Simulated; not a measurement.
# Zr4Cu2S8, LDA +U: a self-consistent calculation at fixed positions

Program: an electronic-structure code (development build), plane waves with its own PAW datasets. The cell is a slab in vacuum. It was generated, and needn't be a real material.

## Input

Lengths are in Å, energies in eV and positions fractional. Keys for the starting density, mixing and convergence are left out.

```yaml
crystal:
  lattice:
    - [7.664256, 0.0, 0.0]
    - [3.363227, -6.5023, 0.0]
    - [0.0, 0.0, 16.456187]
  atoms:
    - { symbol: Zr, position: [0.921861, 0.887131, 0.324089] }
    - { symbol: Zr, position: [0.781307, 0.740141, 0.131609] }
    - { symbol: Zr, position: [0.430068, 0.896104, 0.32679] }
    - { symbol: Zr, position: [0.92128, 0.363771, 0.31855] }
    - { symbol: Cu, position: [0.12205, 0.039633, 0.089741] }
    - { symbol: Cu, position: [0.426187, 0.402337, 0.190635] }
    - { symbol: S, position: [0.62967, 0.538173, 0.234093] }
    - { symbol: S, position: [0.107002, 0.035514, 0.231528] }
    - { symbol: S, position: [0.088727, 0.540541, 0.229506] }
    - { symbol: S, position: [0.897607, 0.441135, 0.05307] }
    - { symbol: S, position: [0.418193, 0.408662, 0.057143] }
    - { symbol: S, position: [0.92111, 0.884209, 0.045055] }
    - { symbol: S, position: [0.58608, 0.069346, 0.231824] }
    - { symbol: S, position: [0.429161, 0.903379, 0.050957] }
kpoints:
  mp_grid: { grid: [3, 3, 1], shift: [0.5, 0.0, 0.0] }
magnetization:
  spin_polarized: false
scf:
  occupations: { method: fermi_dirac }
  lower_state_search: "off"
hamiltonian:
  pseudopotentials: { kind: paw }
  xc: lda
  hubbard:
    projectors: all-electron-ortho-atomic
    sites: [{ species: Cu, l: d, u_eff: 2.64 }]
basis:
  ecutwfc: 420
```

## Result

- Free energy: -36375.6906 eV per cell, -2598.2636 eV per atom (its zero depends on the PAW datasets)
- Energy extrapolated to zero smearing: -36375.3464 eV per cell
- Valence electrons: 134
- k-points at the start of the run: 5
- Spin: not polarised

Electrons near each atom are the smooth valence density's integral over a sphere (radii in Å: Zr 1.40, Cu 1.40, S 1.32). The spheres may overlap, only waves up to 11 Å⁻¹ are summed, and the values aren't ionic charges.

| Atom | Electrons |
|---|---|
| Zr 1 | 9.80 |
| Zr 2 | 10.18 |
| Zr 3 | 9.79 |
| Zr 4 | 9.93 |
| Cu 5 | 18.53 |
| Cu 6 | 18.78 |
| S 7 | 5.34 |
| S 8 | 5.31 |
| S 9 | 5.28 |
| S 10 | 5.13 |
| S 11 | 4.92 |
| S 12 | 5.22 |
| S 13 | 5.31 |
| S 14 | 5.08 |

Eigenvalues of the Hubbard occupation matrices (for one spin):

- Cu 5 3d: 0.94 0.96 0.98 0.99 0.99
- Cu 6 3d: 0.96 0.96 0.97 0.98 0.99

Long-wave Fourier components of the smooth valence density, as its integral over the cell times exp(-iG·r), in electrons:

| h k l | d, Å | Re | Im |
|---|---|---|---|
| 0 0 1 | 16.456 | 40.3 | -97.8 |
| 0 0 2 | 8.228 | -29.6 | -32.1 |
| 1 0 0 | 6.808 | 7.54 | -3.89 |
| 0 1 0 | 6.502 | 9.67 | 1.21 |
| 1 1 0 | 6.392 | 3.03 | -7.24 |
| 1 0 1 | 6.290 | 1.16 | -9.39 |
| 1 0 -1 | 6.290 | 4.23 | -6.82 |
| 0 1 1 | 6.047 | 2.73 | -3.69 |
| 0 1 -1 | 6.047 | 4.57 | 0.22 |
| 1 1 1 | 5.959 | 3.49 | -3.60 |
| 1 1 -1 | 5.959 | 5.64 | 0.32 |
| 0 0 3 | 5.485 | 6.50 | -7.41 |
| 1 0 2 | 5.245 | 0.14 | 0.50 |
| 1 0 -2 | 5.245 | 21.3 | -6.68 |

This state isn't known to be the ground state.
